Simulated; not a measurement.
# CB2TbNi2, r2SCAN: a self-consistent calculation at fixed positions

Program: an electronic-structure code (development build), plane waves with its own PAW datasets. The cell matches entry 1521228 of the Crystallography Open Database, at 1.039 times its volume per atom.

## Input

Lengths are in Å, energies in eV and positions fractional. Keys for the starting density, mixing and convergence are left out.

```yaml
crystal:
  lattice:
    - [-1.79674627, 1.79674627, 5.29184108]
    - [1.79674627, -1.79674627, 5.29184108]
    - [1.79674627, 1.79674627, -5.29184108]
  atoms:
    - { symbol: C, position: [0.0, 0.0, 0.0] }
    - { symbol: B, position: [0.1425, 0.1425, 0.0] }
    - { symbol: B, position: [0.8575, 0.8575, 0.0] }
    - { symbol: Tb, position: [0.5, 0.5, 0.0] }
    - { symbol: Ni, position: [0.75, 0.25, 0.5] }
    - { symbol: Ni, position: [0.25, 0.75, 0.5] }
kpoints:
  mp_grid: { grid: [5, 5, 7], shift: [0.5, 0.5, 0.5] }
magnetization:
  spin_polarized: false
scf:
  occupations: { method: cold, width: 0.0217 }
hamiltonian:
  pseudopotentials: { kind: paw }
  xc: r2scan
basis:
  ecutwfc: 500
```

## Result

- Free energy: -22209.7277 eV per cell, -3701.6213 eV per atom (its zero depends on the PAW datasets)
- Energy extrapolated to zero smearing: -22209.7277 eV per cell
- Valence electrons: 65
- k-points at the start of the run: 88 (the crystal's symmetry wasn't imposed)
- Spin: not polarised

Electrons near each atom are the smooth valence density's integral over a sphere (radii in Å: C 1.06, B 1.15, Tb 1.40, Ni 1.38). The spheres may overlap, only waves up to 11 Å⁻¹ are summed, and the values aren't ionic charges.

| Atom | Electrons |
|---|---|
| C 1 | 4.21 |
| B 2 | 3.28 |
| B 3 | 3.28 |
| Tb 4 | 16.92 |
| Ni 5 | 18.09 |
| Ni 6 | 18.09 |

Long-wave Fourier components of the smooth valence density, as its integral over the cell times exp(-iG·r), in electrons:

| h k l | d, Å | Re | Im |
|---|---|---|---|
| 1 1 -1 | 5.292 | -14.5 | 0.00 |
| 1 0 -1 | 3.403 | -7.89 | 0.00 |
| 0 1 0 | 3.403 | -7.89 | 0.00 |
| 0 1 -1 | 3.403 | -7.89 | 0.00 |
| 1 0 0 | 3.403 | -7.89 | 0.00 |
| 2 2 -2 | 2.646 | 36.1 | 0.00 |
| 1 -1 0 | 2.541 | -10.8 | 0.00 |
| 0 0 1 | 2.541 | -10.8 | 0.00 |
| 1 2 -2 | 2.518 | -9.75 | 0.00 |
| 1 2 -1 | 2.518 | -9.75 | 0.00 |
| 2 1 -2 | 2.518 | -9.75 | 0.00 |
| 2 1 -1 | 2.518 | -9.75 | 0.00 |
| 0 2 -1 | 2.291 | 33.6 | 0.00 |
| 1 1 -2 | 2.291 | 33.6 | 0.00 |

This state isn't known to be the ground state.
